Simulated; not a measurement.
# Co5La, a composed functional: a self-consistent calculation at fixed positions

Program: an electronic-structure code (development build), plane waves with its own PAW datasets. The cell matches entry 1524765 of the Crystallography Open Database, at 0.968 times its volume per atom.

## Input

Lengths are in Å, energies in eV and positions fractional. Keys for the starting density, mixing and convergence are left out.

```yaml
crystal:
  lattice:
    - [5.05346881, 0.0, 0.0]
    - [-2.5267344, 4.37642862, 0.0]
    - [0.0, 0.0, 3.92684893]
  atoms:
    - { symbol: Co, position: [0.3333, 0.6667, 0.0] }
    - { symbol: Co, position: [0.6666, 0.3333, 0.0] }
    - { symbol: La, position: [0.0, 0.0, 0.0] }
    - { symbol: Co, position: [0.5, 0.0, 0.5] }
    - { symbol: Co, position: [0.5, 0.5, 0.5] }
    - { symbol: Co, position: [0.0, 0.5, 0.5] }
kpoints:
  mp_grid: { grid: [4, 4, 5], shift: [0.0, 0.0, 0.0] }
magnetization:
  spin_polarized: false
scf:
  occupations: { method: methfessel_paxton, width: 0.0151 }
  lower_state_search: "off"
hamiltonian:
  pseudopotentials: { kind: paw }
  xc:
    exchange: { pbe: { weight: 1.0, kappa: 0.924, mu: 0.1252 } }
    correlation: lyp
basis:
  ecutwfc: 420
```

## Result

- Free energy: -31595.4536 eV per cell, -5265.9089 eV per atom (its zero depends on the PAW datasets)
- Energy extrapolated to zero smearing: -31595.4538 eV per cell
- Valence electrons: 96
- k-points at the start of the run: 21
- Spin: not polarised

Electrons near each atom are the smooth valence density's integral over a sphere (radii in Å: Co 1.39, La 1.40). The spheres may overlap, only waves up to 11 Å⁻¹ are summed, and the values aren't ionic charges.

| Atom | Electrons |
|---|---|
| Co 1 | 16.90 |
| Co 2 | 16.90 |
| La 3 | 8.45 |
| Co 4 | 16.87 |
| Co 5 | 16.87 |
| Co 6 | 16.87 |

Long-wave Fourier components of the smooth valence density, as its integral over the cell times exp(-iG·r), in electrons:

| h k l | d, Å | Re | Im |
|---|---|---|---|
| 1 0 0 | 4.376 | -22.6 | 0.00 |
| 1 -1 0 | 4.376 | -22.6 | 0.00 |
| 0 1 0 | 4.376 | -22.6 | 0.00 |
| 0 0 1 | 3.927 | -8.18 | 0.00 |
| 1 0 1 | 2.923 | 3.83 | 0.00 |
| 1 0 -1 | 2.923 | 3.83 | 0.00 |
| 1 -1 1 | 2.923 | 3.83 | 0.00 |
| 1 -1 -1 | 2.923 | 3.83 | 0.00 |
| 0 1 1 | 2.923 | 3.84 | 0.00 |
| 0 1 -1 | 2.923 | 3.84 | 0.00 |
| 2 -1 0 | 2.527 | 14.1 | 0.01 |
| 1 1 0 | 2.527 | 14.1 | 0.01 |
| 1 -2 0 | 2.527 | 14.1 | 0.01 |
| 2 0 0 | 2.188 | 22.4 | -0.01 |

This state isn't known to be the ground state.
